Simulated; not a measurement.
# Br2Li2O4H8, r2SCAN: a self-consistent calculation at fixed positions

Program: an electronic-structure code (development build), plane waves with its own PAW datasets. The cell matches entry 2020957 of the Crystallography Open Database, at 1.047 times its volume per atom.

## Input

Lengths are in Å, energies in eV and positions fractional. Keys for the starting density, mixing and convergence are left out.

```yaml
crystal:
  lattice:
    - [5.38139635, 0.0, 0.0]
    - [2.68656575, 5.91345411, 0.0]
    - [0.90027032, 2.75697948, 5.82185025]
  atoms:
    - { symbol: Br, position: [0.25544, 0.12204, 0.23322] }
    - { symbol: Br, position: [0.74456, 0.87796, 0.76678] }
    - { symbol: Li, position: [0.309, 0.378, 0.483] }
    - { symbol: Li, position: [0.691, 0.622, 0.517] }
    - { symbol: O, position: [0.9858, 0.7182, 0.2951] }
    - { symbol: O, position: [0.0142, 0.2818, 0.7049] }
    - { symbol: O, position: [0.6131, 0.4807, 0.2914] }
    - { symbol: O, position: [0.3869, 0.5193, 0.7086] }
    - { symbol: H, position: [0.98, 0.84, 0.312] }
    - { symbol: H, position: [0.02, 0.16, 0.688] }
    - { symbol: H, position: [0.779, 0.388, 0.3] }
    - { symbol: H, position: [0.221, 0.612, 0.7] }
    - { symbol: H, position: [0.588, 0.601, 0.162] }
    - { symbol: H, position: [0.412, 0.399, 0.838] }
    - { symbol: H, position: [0.97, 0.77, 0.153] }
    - { symbol: H, position: [0.03, 0.23, 0.847] }
kpoints:
  mp_grid: { grid: [4, 4, 3], shift: [0.5, 0.0, 0.5] }
magnetization:
  spin_polarized: false
scf:
  occupations: { method: cold, width: 0.05 }
  lower_state_search: "off"
hamiltonian:
  pseudopotentials: { kind: paw }
  xc: r2scan
basis:
  ecutwfc: 500
```

## Result

- Free energy: -8402.2725 eV per cell, -525.1420 eV per atom (its zero depends on the PAW datasets)
- Energy extrapolated to zero smearing: -8402.2725 eV per cell
- Valence electrons: 52
- k-points at the start of the run: 24
- Spin: not polarised

Electrons near each atom are the smooth valence density's integral over a sphere (radii in Å: Br 1.40, Li 1.40, O 0.95, H 0.66). The spheres may overlap, only waves up to 11 Å⁻¹ are summed, and the values aren't ionic charges.

| Atom | Electrons |
|---|---|
| Br 1 | 6.11 |
| Br 2 | 6.11 |
| Li 3 | 2.92 |
| Li 4 | 2.92 |
| O 5 | 6.30 |
| O 6 | 6.30 |
| O 7 | 6.29 |
| O 8 | 6.29 |
| H 9 | 1.48 |
| H 10 | 1.48 |
| H 11 | 1.47 |
| H 12 | 1.47 |
| H 13 | 1.47 |
| H 14 | 1.47 |
| H 15 | 1.47 |
| H 16 | 1.47 |

Long-wave Fourier components of the smooth valence density, as its integral over the cell times exp(-iG·r), in electrons:

| h k l | d, Å | Re | Im |
|---|---|---|---|
| 0 0 1 | 5.822 | -9.14 | 0.00 |
| 0 1 0 | 5.345 | -10.2 | 0.00 |
| 0 1 1 | 5.199 | 10.7 | 0.00 |
| 1 0 0 | 4.892 | 2.32 | 0.00 |
| 1 1 0 | 4.640 | -1.30 | 0.00 |
| 1 1 1 | 4.373 | -2.74 | 0.00 |
| 1 0 -1 | 3.851 | -0.40 | 0.00 |
| 1 0 1 | 3.648 | 1.18 | 0.00 |
| 0 1 -1 | 3.296 | 1.43 | 0.00 |
| 0 1 2 | 3.194 | -0.51 | 0.00 |
| 1 2 1 | 3.171 | 2.07 | 0.00 |
| 1 1 -1 | 3.169 | -0.15 | 0.00 |
| 1 -1 -1 | 3.082 | 18.4 | 0.00 |
| 1 -1 0 | 3.055 | 13.9 | 0.00 |

This state isn't known to be the ground state.
